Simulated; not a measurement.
# Pb2BLi4, r2SCAN: a self-consistent calculation at fixed positions

Program: an electronic-structure code (development build), plane waves with its own PAW datasets. The cell is a known structure type with other elements put in, at an estimated volume. It was generated, and needn't be a real material.

## Input

Lengths are in Å, energies in eV and positions fractional. Keys for the starting density, mixing and convergence are left out.

```yaml
crystal:
  lattice:
    - [4.858638, 0.0, 0.0]
    - [-2.429319, 4.207712, 0.0]
    - [-2.429319, 1.402571, 6.651932]
  atoms:
    - { symbol: Pb, position: [0.40695, 0.59305, 0.22085] }
    - { symbol: Pb, position: [0.26645, 0.73355, 0.79935] }
    - { symbol: B, position: [0.1244, 0.8756, 0.3732] }
    - { symbol: Li, position: [0.836, 0.164, 0.508] }
    - { symbol: Li, position: [0.7006, 0.2994, 0.1018] }
    - { symbol: Li, position: [0.9967, 0.0033, 0.9901] }
    - { symbol: Li, position: [0.541, 0.459, 0.623] }
kpoints:
  mp_grid: { grid: [5, 5, 3], shift: [0.5, 0.5, 0.0] }
magnetization:
  spin_polarized: false
scf:
  occupations: { method: fermi_dirac }
  lower_state_search: "off"
hamiltonian:
  pseudopotentials: { kind: paw }
  xc: r2scan
basis:
  ecutwfc: 500
```

## Result

- Free energy: -24817.2284 eV per cell, -3545.3183 eV per atom (its zero depends on the PAW datasets)
- Energy extrapolated to zero smearing: -24817.1844 eV per cell
- Valence electrons: 43
- k-points at the start of the run: 24
- Spin: not polarised

Electrons near each atom are the smooth valence density's integral over a sphere (radii in Å: Pb 1.40, B 1.15, Li 1.40). The spheres may overlap, only waves up to 11 Å⁻¹ are summed, and the values aren't ionic charges.

| Atom | Electrons |
|---|---|
| Pb 1 | 12.14 |
| Pb 2 | 12.12 |
| B 3 | 2.13 |
| Li 4 | 2.43 |
| Li 5 | 2.55 |
| Li 6 | 2.59 |
| Li 7 | 2.59 |

Long-wave Fourier components of the smooth valence density, as its integral over the cell times exp(-iG·r), in electrons:

| h k l | d, Å | Re | Im |
|---|---|---|---|
| 0 0 1 | 6.652 | 4.33 | -1.60 |
| 1 0 0 | 4.117 | -7.25 | -12.1 |
| 0 1 0 | 4.117 | -7.25 | 12.1 |
| 1 -1 -1 | 4.117 | -7.25 | 12.1 |
| 1 0 -1 | 3.877 | -4.27 | -8.38 |
| 1 -1 0 | 3.877 | -4.26 | 8.38 |
| 0 1 1 | 3.877 | -4.27 | 8.38 |
| 0 0 2 | 3.326 | -10.3 | -0.22 |
| 0 1 -1 | 3.216 | 2.76 | -1.28 |
| 1 0 1 | 3.216 | 2.76 | 1.28 |
| 1 -1 -2 | 3.216 | 2.73 | -1.30 |
| 1 0 -2 | 2.896 | 2.88 | 6.68 |
| 0 1 2 | 2.896 | 2.88 | -6.68 |
| 1 -1 1 | 2.896 | 2.90 | -6.65 |

This state isn't known to be the ground state.
